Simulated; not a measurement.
# ReK2Cl6Pb, r2SCAN: a self-consistent calculation at fixed positions

Program: an electronic-structure code (development build), plane waves with its own PAW datasets. The cell is a crystal's, with a point defect. It was generated, and needn't be a real material.

## Input

Lengths are in Å, energies in eV and positions fractional. Keys for the starting density, mixing and convergence are left out.

```yaml
crystal:
  lattice:
    - [0.000968, 5.147961, 5.147763]
    - [5.149795, -0.000279, 5.14901]
    - [5.149699, 5.149112, -0.000183]
  atoms:
    - { symbol: Re, position: [0.002256, 0.988971, 0.003448] }
    - { symbol: K, position: [0.254612, 0.2572, 0.245461] }
    - { symbol: K, position: [0.748963, 0.754969, 0.738689] }
    - { symbol: Cl, position: [0.76535, 0.227809, 0.245405] }
    - { symbol: Cl, position: [0.236627, 0.760962, 0.241005] }
    - { symbol: Cl, position: [0.237617, 0.753661, 0.757405] }
    - { symbol: Cl, position: [0.754941, 0.246813, 0.773741] }
    - { symbol: Cl, position: [0.237566, 0.24846, 0.761061] }
    - { symbol: Cl, position: [0.747981, 0.758128, 0.247708] }
    - { symbol: Pb, position: [0.437748, 0.688861, 0.444441] }
kpoints:
  mp_grid: { grid: [3, 3, 3], shift: [0.0, 0.0, 0.0] }
magnetization:
  spin_polarized: false
scf:
  occupations: { method: fermi_dirac }
  lower_state_search: "off"
hamiltonian:
  pseudopotentials: { kind: paw }
  xc: r2scan
basis:
  ecutwfc: 500
```

## Result

- Free energy: -32394.0467 eV per cell, -3239.4047 eV per atom (its zero depends on the PAW datasets)
- Energy extrapolated to zero smearing: -32393.9337 eV per cell
- Valence electrons: 89
- k-points at the start of the run: 14
- Spin: not polarised

Electrons near each atom are the smooth valence density's integral over a sphere (radii in Å: Re 1.40, K 1.40, Cl 1.28, Pb 1.40). The spheres may overlap, only waves up to 11 Å⁻¹ are summed, and the values aren't ionic charges.

| Atom | Electrons |
|---|---|
| Re 1 | 13.51 |
| K 2 | 7.78 |
| K 3 | 7.77 |
| Cl 4 | 6.23 |
| Cl 5 | 6.43 |
| Cl 6 | 6.53 |
| Cl 7 | 6.24 |
| Cl 8 | 6.21 |
| Cl 9 | 6.52 |
| Pb 10 | 12.68 |

Long-wave Fourier components of the smooth valence density, as its integral over the cell times exp(-iG·r), in electrons:

| h k l | d, Å | Re | Im |
|---|---|---|---|
| 0 1 0 | 5.946 | 9.96 | 11.2 |
| 0 0 1 | 5.946 | 3.64 | -4.16 |
| 1 1 1 | 5.946 | 4.90 | 5.13 |
| 1 0 0 | 5.944 | 3.81 | -4.41 |
| 0 1 1 | 5.149 | 16.6 | -9.49 |
| 1 0 1 | 5.149 | 17.4 | 6.53 |
| 1 1 0 | 5.149 | 16.9 | -6.04 |
| 1 1 2 | 3.641 | 21.6 | 0.12 |
| 1 2 1 | 3.641 | 12.0 | -9.52 |
| 0 1 -1 | 3.641 | 12.9 | -8.65 |
| 1 -1 0 | 3.641 | 12.7 | 9.07 |
| 1 0 -1 | 3.640 | 21.4 | -0.28 |
| 2 1 1 | 3.640 | 21.5 | -0.36 |
| 1 2 2 | 3.105 | 5.71 | 7.94 |

This state isn't known to be the ground state.
